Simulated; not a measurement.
# O6F2K6C2, a composed functional: a self-consistent calculation at fixed positions

Program: an electronic-structure code (development build), plane waves with its own PAW datasets. The cell is strained, with displaced atoms. It was generated, and needn't be a real material.

## Input

Lengths are in Å, energies in eV and positions fractional. Keys for the starting density, mixing and convergence are left out.

```yaml
crystal:
  lattice:
    - [3.987099, 2.177484, 5.452184]
    - [-3.757987, 2.020345, 5.358243]
    - [-0.02153, -4.629862, 5.574536]
  atoms:
    - { symbol: O, position: [0.924652, 0.753177, 0.56716] }
    - { symbol: O, position: [0.582309, 0.918577, 0.750445] }
    - { symbol: O, position: [0.76235, 0.575767, 0.914756] }
    - { symbol: O, position: [0.080675, 0.260598, 0.424249] }
    - { symbol: O, position: [0.416602, 0.087255, 0.250289] }
    - { symbol: O, position: [0.252989, 0.415646, 0.071056] }
    - { symbol: F, position: [0.006806, 0.000428, 0.995077] }
    - { symbol: F, position: [0.488579, 0.502195, 0.500042] }
    - { symbol: K, position: [0.319639, 0.751267, 0.18138] }
    - { symbol: K, position: [0.18479, 0.317702, 0.743319] }
    - { symbol: K, position: [0.747531, 0.191081, 0.310188] }
    - { symbol: K, position: [0.683999, 0.246656, 0.822907] }
    - { symbol: K, position: [0.812909, 0.683876, 0.244629] }
    - { symbol: K, position: [0.246344, 0.813563, 0.682795] }
    - { symbol: C, position: [0.741558, 0.753883, 0.751926] }
    - { symbol: C, position: [0.249646, 0.235973, 0.255963] }
kpoints:
  mp_grid: { grid: [3, 3, 3], shift: [0.0, 0.0, 0.5] }
magnetization:
  spin_polarized: false
scf:
  occupations: { method: fermi_dirac }
  lower_state_search: "off"
hamiltonian:
  pseudopotentials: { kind: paw }
  xc:
    exchange: { pbe: { weight: 1.0, kappa: 0.908, mu: 0.1165 } }
    correlation: { pbe: { weight: 1.0, beta: 0.0778 } }
basis:
  ecutwfc: 420
```

## Result

- Free energy: -14506.1923 eV per cell, -906.6370 eV per atom (its zero depends on the PAW datasets)
- Energy extrapolated to zero smearing: -14506.1923 eV per cell
- Valence electrons: 112
- k-points at the start of the run: 14
- Spin: not polarised

Electrons near each atom are the smooth valence density's integral over a sphere (radii in Å: O 0.95, F 0.96, K 1.40, C 1.06). The spheres may overlap, only waves up to 11 Å⁻¹ are summed, and the values aren't ionic charges.

| Atom | Electrons |
|---|---|
| O 1 | 5.70 |
| O 2 | 5.96 |
| O 3 | 5.88 |
| O 4 | 5.82 |
| O 5 | 6.00 |
| O 6 | 5.78 |
| F 7 | 6.68 |
| F 8 | 6.68 |
| K 9 | 7.83 |
| K 10 | 7.86 |
| K 11 | 7.83 |
| K 12 | 7.83 |
| K 13 | 7.84 |
| K 14 | 7.84 |
| C 15 | 5.53 |
| C 16 | 5.64 |

Long-wave Fourier components of the smooth valence density, as the integral over the cell of the density times exp(-iG·r), in electrons:

| h k l | d, Å | Re | Im |
|---|---|---|---|
| 0 0 1 | 6.332 | 0.22 | 0.19 |
| 1 0 0 | 6.295 | 0.22 | -0.96 |
| 0 1 0 | 6.012 | -0.44 | -0.39 |
| 1 1 1 | 5.455 | -0.16 | -0.55 |
| 1 0 1 | 5.257 | -2.68 | 1.72 |
| 0 1 1 | 5.252 | -2.58 | -0.37 |
| 1 1 0 | 5.064 | -3.33 | 0.39 |
| 1 0 -1 | 3.948 | 6.69 | 0.39 |
| 1 -1 0 | 3.869 | 7.33 | -0.14 |
| 0 1 -1 | 3.808 | 7.96 | -0.45 |
| 1 1 2 | 3.578 | 25.5 | 1.33 |
| 2 1 1 | 3.505 | 27.0 | 0.47 |
| 1 2 1 | 3.403 | 26.7 | -0.82 |
| 1 -1 -1 | 3.345 | 0.67 | -0.85 |

This state isn't known to be the ground state.
